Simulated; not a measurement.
# Sr2Mg2F8, r2SCAN: a self-consistent calculation at fixed positions

Program: an electronic-structure code (development build), plane waves with its own PAW datasets. The cell is strained, with displaced atoms. It was generated, and needn't be a real material.

## Input

Lengths are in Å, energies in eV and positions fractional. Keys for the starting density, mixing and convergence are left out.

```yaml
crystal:
  lattice:
    - [3.898309, -0.001685, -0.006964]
    - [1.952256, -7.13786, 0.030384]
    - [0.009973, 0.026358, -5.603376]
  atoms:
    - { symbol: Sr, position: [0.353052, 0.307353, 0.956176] }
    - { symbol: Sr, position: [0.655167, 0.680645, 0.445798] }
    - { symbol: Mg, position: [0.908202, 0.173323, 0.40505] }
    - { symbol: Mg, position: [0.085984, 0.829722, 0.901676] }
    - { symbol: F, position: [0.834433, 0.320272, 0.687726] }
    - { symbol: F, position: [0.159798, 0.678082, 0.182447] }
    - { symbol: F, position: [0.031642, 0.931062, 0.568446] }
    - { symbol: F, position: [0.977071, 0.064057, 0.06913] }
    - { symbol: F, position: [0.79832, 0.40083, 0.215048] }
    - { symbol: F, position: [0.195475, 0.60258, 0.707926] }
    - { symbol: F, position: [0.409387, 0.166531, 0.38048] }
    - { symbol: F, position: [0.584334, 0.830519, 0.890458] }
kpoints:
  mp_grid: { grid: [5, 3, 3], shift: [0.5, 0.0, 0.0] }
magnetization:
  spin_polarized: false
scf:
  occupations: { method: fermi_dirac, width: 0.0471 }
  lower_state_search: "off"
hamiltonian:
  pseudopotentials: { kind: paw }
  xc: r2scan
basis:
  ecutwfc: 500
```

## Result

- Free energy: -17466.0197 eV per cell, -1455.5016 eV per atom (its zero depends on the PAW datasets)
- Energy extrapolated to zero smearing: -17466.0197 eV per cell
- Valence electrons: 96
- k-points at the start of the run: 23
- Spin: not polarised

Electrons near each atom are the smooth valence density's integral over a sphere (radii in Å: Sr 1.40, Mg 1.40, F 0.96). The spheres may overlap, only waves up to 11 Å⁻¹ are summed, and the values aren't ionic charges.

| Atom | Electrons |
|---|---|
| Sr 1 | 8.01 |
| Sr 2 | 8.03 |
| Mg 3 | 10.21 |
| Mg 4 | 10.28 |
| F 5 | 6.79 |
| F 6 | 6.79 |
| F 7 | 6.79 |
| F 8 | 6.80 |
| F 9 | 6.80 |
| F 10 | 6.79 |
| F 11 | 6.79 |
| F 12 | 6.79 |

Long-wave Fourier components of the smooth valence density, as its integral over the cell times exp(-iG·r), in electrons:

| h k l | d, Å | Re | Im |
|---|---|---|---|
| 0 1 0 | 7.137 | 4.40 | 0.06 |
| 0 0 1 | 5.603 | 0.22 | -0.63 |
| 0 1 -1 | 4.428 | 11.5 | 6.31 |
| 0 1 1 | 4.387 | -10.1 | 6.97 |
| 1 1 0 | 3.761 | 18.9 | -0.22 |
| 1 0 0 | 3.760 | 18.2 | 0.06 |
| 0 2 0 | 3.568 | -18.3 | -0.46 |
| 1 0 1 | 3.131 | 4.77 | -8.40 |
| 1 1 1 | 3.124 | -6.33 | 9.00 |
| 1 1 -1 | 3.122 | 5.44 | 7.65 |
| 1 0 -1 | 3.114 | -5.61 | -9.30 |
| 0 2 -1 | 3.023 | 15.8 | 15.2 |
| 1 2 0 | 3.017 | -2.60 | 0.17 |
| 1 -1 0 | 3.014 | -2.42 | -1.41 |

This state isn't known to be the ground state.
